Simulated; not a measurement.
# Sb4Pr2K2, a composed functional: a self-consistent calculation at fixed positions

Program: an electronic-structure code (development build), plane waves with its own PAW datasets. The cell is a known structure type with other elements put in, then strained and with its atoms displaced. It was generated, and needn't be a real material.

## Input

Lengths are in Å, energies in eV and positions fractional. Keys for the starting density, mixing and convergence are left out.

```yaml
crystal:
  lattice:
    - [4.665012, -0.026676, -0.015405]
    - [-0.026676, 4.705848, 0.020523]
    - [-0.033791, 0.045019, 10.244079]
  atoms:
    - { symbol: Sb, position: [0.786546, 0.214226, 0.517154] }
    - { symbol: Sb, position: [0.326451, 0.75986, 0.511033] }
    - { symbol: Sb, position: [0.303943, 0.272122, 0.640301] }
    - { symbol: Sb, position: [0.779165, 0.779036, 0.360401] }
    - { symbol: Pr, position: [0.279041, 0.2211, 0.239851] }
    - { symbol: Pr, position: [0.687231, 0.759742, 0.7197] }
    - { symbol: K, position: [0.779353, 0.209522, 0.975827] }
    - { symbol: K, position: [0.230938, 0.732758, 0.987333] }
kpoints:
  mp_grid: { grid: [4, 4, 2], shift: [0.5, 0.5, 0.0] }
magnetization:
  spin_polarized: false
scf:
  occupations: { method: fermi_dirac }
  lower_state_search: "off"
hamiltonian:
  pseudopotentials: { kind: paw }
  xc: { exchange: rpw86, correlation: lda }
basis:
  ecutwfc: 420
```

## Result

- Free energy: -43634.2024 eV per cell, -5454.2753 eV per atom (its zero depends on the PAW datasets)
- Energy extrapolated to zero smearing: -43633.7013 eV per cell
- Valence electrons: 104
- k-points at the start of the run: 16
- Spin: not polarised

Electrons near each atom are the smooth valence density's integral over a sphere (radii in Å: Sb 1.40, Pr 1.40, K 1.40). The spheres may overlap, only waves up to 11 Å⁻¹ are summed, and the values aren't ionic charges.

| Atom | Electrons |
|---|---|
| Sb 1 | 13.56 |
| Sb 2 | 13.60 |
| Sb 3 | 13.54 |
| Sb 4 | 13.39 |
| Pr 5 | 10.51 |
| Pr 6 | 10.76 |
| K 7 | 7.96 |
| K 8 | 7.96 |

Long-wave Fourier components of the smooth valence density, as its integral over the cell times exp(-iG·r), in electrons:

| h k l | d, Å | Re | Im |
|---|---|---|---|
| 0 0 1 | 10.244 | -31.2 | 4.32 |
| 0 0 2 | 5.122 | 14.9 | -5.85 |
| 0 1 0 | 4.705 | 7.01 | 0.62 |
| 1 0 0 | 4.665 | -7.59 | 0.99 |
| 0 1 1 | 4.290 | -0.85 | -5.50 |
| 0 1 -1 | 4.262 | -4.45 | 1.06 |
| 1 0 -1 | 4.256 | 5.87 | 2.63 |
| 1 0 1 | 4.235 | 6.45 | -9.40 |
| 0 1 2 | 3.480 | -15.7 | 3.65 |
| 1 0 -2 | 3.460 | 20.4 | -5.52 |
| 0 1 -2 | 3.450 | 19.2 | -1.48 |
| 1 0 2 | 3.438 | -13.8 | 8.09 |
| 0 0 3 | 3.414 | 11.3 | 9.83 |
| 1 -1 0 | 3.332 | 3.13 | 9.13 |

This state isn't known to be the ground state.
